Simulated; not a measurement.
# RbLuO2, PBE: a self-consistent calculation at fixed positions

Program: an electronic-structure code (development build), plane waves with its own PAW datasets. The cell is strained, with displaced atoms. It was generated, and needn't be a real material.

## Input

Lengths are in Å, energies in eV and positions fractional. Keys for the starting density, mixing and convergence are left out.

```yaml
crystal:
  lattice:
    - [3.490876, -0.025219, 0.003024]
    - [-1.767278, 2.962861, -0.004055]
    - [0.020238, -1.972344, 6.418249]
  atoms:
    - { symbol: Rb, position: [0.067065, 0.024349, 0.962397] }
    - { symbol: Lu, position: [0.530994, 0.029024, 0.507086] }
    - { symbol: O, position: [0.19376, 0.417621, 0.654979] }
    - { symbol: O, position: [0.78426, 0.641533, 0.345304] }
kpoints:
  mp_grid: { grid: [6, 6, 3], shift: [0.0, 0.5, 0.0] }
magnetization:
  spin_polarized: false
scf:
  occupations: { method: gaussian, width: 0.0369 }
  lower_state_search: "off"
hamiltonian:
  pseudopotentials: { kind: paw }
  xc: pbe
basis:
  ecutwfc: 420
```

## Result

- Free energy: -19139.5307 eV per cell, -4784.8827 eV per atom (its zero depends on the PAW datasets)
- Energy extrapolated to zero smearing: -19139.5307 eV per cell
- Valence electrons: 46
- k-points at the start of the run: 54
- Spin: not polarised

Electrons near each atom are the smooth valence density's integral over a sphere (radii in Å: Rb 1.40, Lu 1.40, O 0.95). The spheres may overlap, only waves up to 11 Å⁻¹ are summed, and the values aren't ionic charges.

| Atom | Electrons |
|---|---|
| Rb 1 | 7.53 |
| Lu 2 | 23.30 |
| O 3 | 5.75 |
| O 4 | 5.69 |

Long-wave Fourier components of the smooth valence density, as its integral over the cell times exp(-iG·r), in electrons:

| h k l | d, Å | Re | Im |
|---|---|---|---|
| 0 0 1 | 6.417 | -22.0 | 2.67 |
| 0 0 2 | 3.208 | 18.2 | 0.44 |
| 1 -1 0 | 2.986 | -9.52 | 0.05 |
| 1 0 0 | 2.950 | -10.4 | 1.78 |
| 0 1 -1 | 2.917 | -14.0 | 0.99 |
| 1 -1 1 | 2.887 | 12.2 | -3.31 |
| 1 0 -1 | 2.851 | 11.2 | -5.47 |
| 0 1 0 | 2.819 | 13.5 | -2.36 |
| 1 -1 -1 | 2.558 | 22.6 | 0.04 |
| 1 0 1 | 2.537 | 23.4 | -3.91 |
| 0 1 -2 | 2.517 | 24.9 | -4.58 |
| 1 -1 2 | 2.381 | -6.82 | 3.37 |
| 1 0 -2 | 2.358 | -6.98 | -0.21 |
| 0 1 1 | 2.340 | -4.49 | 2.18 |

This state isn't known to be the ground state.
